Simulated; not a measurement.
# Hf2Ge4, PBEsol with spin-orbit coupling: a self-consistent calculation at fixed positions

Program: an electronic-structure code (development build), plane waves with its own PAW datasets. The cell is strained, with displaced atoms. It was generated, and needn't be a real material.

## Input

Lengths are in Å, energies in eV and positions fractional. Keys for the starting density, mixing and convergence are left out.

```yaml
crystal:
  lattice:
    - [3.836671, -0.001997, 0.011584]
    - [1.922262, -7.602471, 0.067506]
    - [-0.011476, 0.031094, -3.780251]
  atoms:
    - { symbol: Hf, position: [0.108553, 0.787706, 0.780504] }
    - { symbol: Hf, position: [0.005428, 0.204297, 0.216255] }
    - { symbol: Ge, position: [0.712711, 0.489397, 0.770594] }
    - { symbol: Ge, position: [0.230236, 0.50896, 0.280424] }
    - { symbol: Ge, position: [0.470852, 0.111469, 0.742051] }
    - { symbol: Ge, position: [0.455705, 0.90058, 0.225501] }
kpoints:
  mp_grid: { grid: [5, 3, 5], shift: [0.0, 0.5, 0.5] }
magnetization:
  noncollinear: true
  spin_orbit: true
scf:
  occupations: { method: fermi_dirac }
hamiltonian:
  pseudopotentials: { kind: paw_fr }
  xc: pbesol
basis:
  ecutwfc: 420
```

## Result

- Free energy: -48248.4659 eV per cell, -8041.4110 eV per atom (its zero depends on the PAW datasets)
- Energy extrapolated to zero smearing: -48248.4345 eV per cell
- Valence electrons: 108
- k-points at the start of the run: 38
- Spin: spinor wavefunctions, with every site's spin moment under 0.01 μB

Electrons near each atom are the smooth valence density's integral over a sphere (radii in Å: Hf 1.40, Ge 1.40). The spheres may overlap, only waves up to 11 Å⁻¹ are summed, and the values aren't ionic charges.

| Atom | Electrons |
|---|---|
| Hf 1 | 24.07 |
| Hf 2 | 24.16 |
| Ge 3 | 13.03 |
| Ge 4 | 13.07 |
| Ge 5 | 13.28 |
| Ge 6 | 13.41 |

Long-wave Fourier components of the smooth valence density, as its integral over the cell times exp(-iG·r), in electrons:

| h k l | d, Å | Re | Im |
|---|---|---|---|
| 0 1 0 | 7.601 | 6.99 | -0.60 |
| 0 2 0 | 3.800 | -7.53 | -1.92 |
| 0 0 1 | 3.780 | 8.48 | 0.26 |
| 1 1 0 | 3.721 | 6.88 | -9.87 |
| 1 0 0 | 3.719 | 12.8 | -18.3 |
| 0 1 -1 | 3.407 | 25.1 | 2.14 |
| 0 1 1 | 3.363 | -17.9 | -0.63 |
| 1 2 0 | 3.060 | -29.4 | 5.83 |
| 1 -1 0 | 3.057 | -17.5 | -3.45 |
| 0 2 -1 | 2.702 | -5.33 | 3.80 |
| 1 1 -1 | 2.665 | 22.0 | -15.1 |
| 0 2 1 | 2.658 | -6.10 | -0.37 |
| 1 0 -1 | 2.654 | 13.3 | 7.32 |
| 1 0 1 | 2.649 | -4.63 | -6.38 |

This state isn't known to be the ground state.
